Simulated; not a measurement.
# Bi2Cd2BrISe4, a composed functional: a self-consistent calculation at fixed positions

Program: an electronic-structure code (development build), plane waves with its own PAW datasets. The cell is a crystal's, with a point defect. It was generated, and needn't be a real material.

## Input

Lengths are in Å, energies in eV and positions fractional. Keys for the starting density, mixing and convergence are left out.

```yaml
crystal:
  lattice:
    - [-0.014306, 4.257197, -0.005767]
    - [6.963459, -2.151906, -0.023244]
    - [0.198446, 0.013486, -10.214803]
  atoms:
    - { symbol: Bi, position: [0.347312, 0.57072, 0.314309] }
    - { symbol: Bi, position: [0.634603, 0.335448, 0.697701] }
    - { symbol: Cd, position: [0.997291, 0.991016, 0.490254] }
    - { symbol: Cd, position: [0.978685, 0.002873, 0.002503] }
    - { symbol: Br, position: [0.34925, 0.718919, 0.914192] }
    - { symbol: I, position: [0.675438, 0.288595, 0.078383] }
    - { symbol: Se, position: [0.95864, 0.85672, 0.230234] }
    - { symbol: Se, position: [0.058619, 0.169484, 0.772264] }
    - { symbol: Se, position: [0.364393, 0.683772, 0.555118] }
    - { symbol: Se, position: [0.663227, 0.30902, 0.430076] }
kpoints:
  mp_grid: { grid: [5, 3, 2], shift: [0.5, 0.5, 0.5] }
magnetization:
  spin_polarized: false
scf:
  occupations: { method: fermi_dirac }
  lower_state_search: "off"
hamiltonian:
  pseudopotentials: { kind: paw }
  xc: { exchange: r2scan, correlation: pbesol }
total_charge: -2
basis:
  ecutwfc: 500
```

## Result

- Free energy: -73666.0606 eV per cell, -7366.6061 eV per atom (its zero depends on the PAW datasets)
- Energy extrapolated to zero smearing: -73665.9902 eV per cell
- Valence electrons: 160
- k-points at the start of the run: 15
- Spin: not polarised

Electrons near each atom are the smooth valence density's integral over a sphere (radii in Å: Bi 1.40, Cd 1.40, Br 1.40, I 1.40, Se 1.40). The spheres may overlap, only waves up to 11 Å⁻¹ are summed, and the values aren't ionic charges.

| Atom | Electrons |
|---|---|
| Bi 1 | 12.76 |
| Bi 2 | 12.97 |
| Cd 3 | 18.60 |
| Cd 4 | 18.73 |
| Br 5 | 6.14 |
| I 6 | 15.22 |
| Se 7 | 15.16 |
| Se 8 | 15.38 |
| Se 9 | 15.09 |
| Se 10 | 15.11 |

Long-wave Fourier components of the smooth valence density, as its integral over the cell times exp(-iG·r), in electrons:

| h k l | d, Å | Re | Im |
|---|---|---|---|
| 0 0 1 | 10.214 | -14.6 | -6.72 |
| 0 1 0 | 6.954 | 18.4 | -15.3 |
| 0 1 1 | 5.811 | 33.1 | -6.16 |
| 0 1 -1 | 5.687 | -4.09 | -10.4 |
| 0 0 2 | 5.107 | 19.8 | -1.98 |
| 0 1 2 | 4.163 | 18.9 | 1.50 |
| 1 -1 0 | 4.078 | 24.3 | -0.96 |
| 0 1 -2 | 4.072 | 19.4 | 3.01 |
| 1 0 0 | 4.063 | 19.8 | 9.36 |
| 1 -1 -1 | 3.793 | 15.1 | -2.11 |
| 1 0 1 | 3.788 | 21.9 | 6.77 |
| 1 -1 1 | 3.782 | -6.98 | -5.17 |
| 1 0 -1 | 3.763 | 5.92 | 9.38 |
| 0 2 0 | 3.477 | -8.64 | 6.60 |

This state isn't known to be the ground state.
